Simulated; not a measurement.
# Nd2Ir4, a composed functional: a self-consistent calculation at fixed positions

Program: an electronic-structure code (development build), plane waves with its own PAW datasets. The cell is a known structure type with other elements put in, at an estimated volume. It was generated, and needn't be a real material.

## Input

Lengths are in Å, energies in eV and positions fractional. Keys for the starting density, mixing and convergence are left out.

```yaml
crystal:
  lattice:
    - [0.0, 3.84761, 3.84761]
    - [3.84761, 0.0, 3.84761]
    - [3.84761, 3.84761, 0.0]
  atoms:
    - { symbol: Nd, position: [0.0, 0.0, 0.0] }
    - { symbol: Nd, position: [0.25, 0.25, 0.25] }
    - { symbol: Ir, position: [0.625, 0.625, 0.625] }
    - { symbol: Ir, position: [0.125, 0.625, 0.625] }
    - { symbol: Ir, position: [0.625, 0.625, 0.125] }
    - { symbol: Ir, position: [0.625, 0.125, 0.625] }
kpoints:
  mp_grid: { grid: [2, 2, 2], shift: [0, 0, 0] }
magnetization:
  spin_polarized: false
scf:
  occupations: { method: fermi_dirac, width: 0.0963 }
hamiltonian:
  pseudopotentials: { kind: paw }
  xc:
    exchange: hjs_pbesol
    correlation: pbesol
    exx: { coeff: 0.19, omega: 0.195 }
basis:
  ecutwfc: 420
```

## Result

The hybrid ran on the mesh above. Its free energy and density were then corrected to a 4×4×4 mesh, by adding the change that a PBEsol run showed between the two meshes.

- Free energy: -61819.3916 eV per cell, -10303.2319 eV per atom (its zero depends on the PAW datasets)
- Valence electrons: 96
- Spin: not polarised

Electrons near each atom are the smooth valence density's integral over a sphere (radii in Å: Nd 1.40, Ir 1.40). The spheres may overlap, only waves up to 11 Å⁻¹ are summed, and the values aren't ionic charges.

| Atom | Electrons |
|---|---|
| Nd 1 | 11.54 |
| Nd 2 | 11.54 |
| Ir 3 | 16.05 |
| Ir 4 | 16.06 |
| Ir 5 | 16.06 |
| Ir 6 | 16.06 |

Long-wave Fourier components of the smooth valence density, as its integral over the cell times exp(-iG·r), in electrons:

| h k l | d, Å | Re | Im |
|---|---|---|---|
| 0 0 1 | 4.443 | -9.17 | 9.17 |
| 0 1 0 | 4.443 | -9.17 | 9.17 |
| 1 0 0 | 4.443 | -9.17 | 9.17 |
| 1 1 1 | 4.443 | -9.18 | -9.18 |
| 0 1 -1 | 2.721 | 11.2 | 0.00 |
| 1 0 -1 | 2.721 | 11.2 | 0.00 |
| 1 1 2 | 2.721 | 11.1 | 0.00 |
| 1 2 1 | 2.721 | 11.1 | 0.00 |
| 1 -1 0 | 2.721 | 11.2 | 0.00 |
| 2 1 1 | 2.721 | 11.1 | 0.00 |
| 1 1 -1 | 2.320 | 14.6 | -14.6 |
| 1 2 0 | 2.320 | 14.6 | 14.6 |
| 2 1 0 | 2.320 | 14.6 | 14.6 |
| 2 2 1 | 2.320 | 14.6 | -14.6 |

This state isn't known to be the ground state.
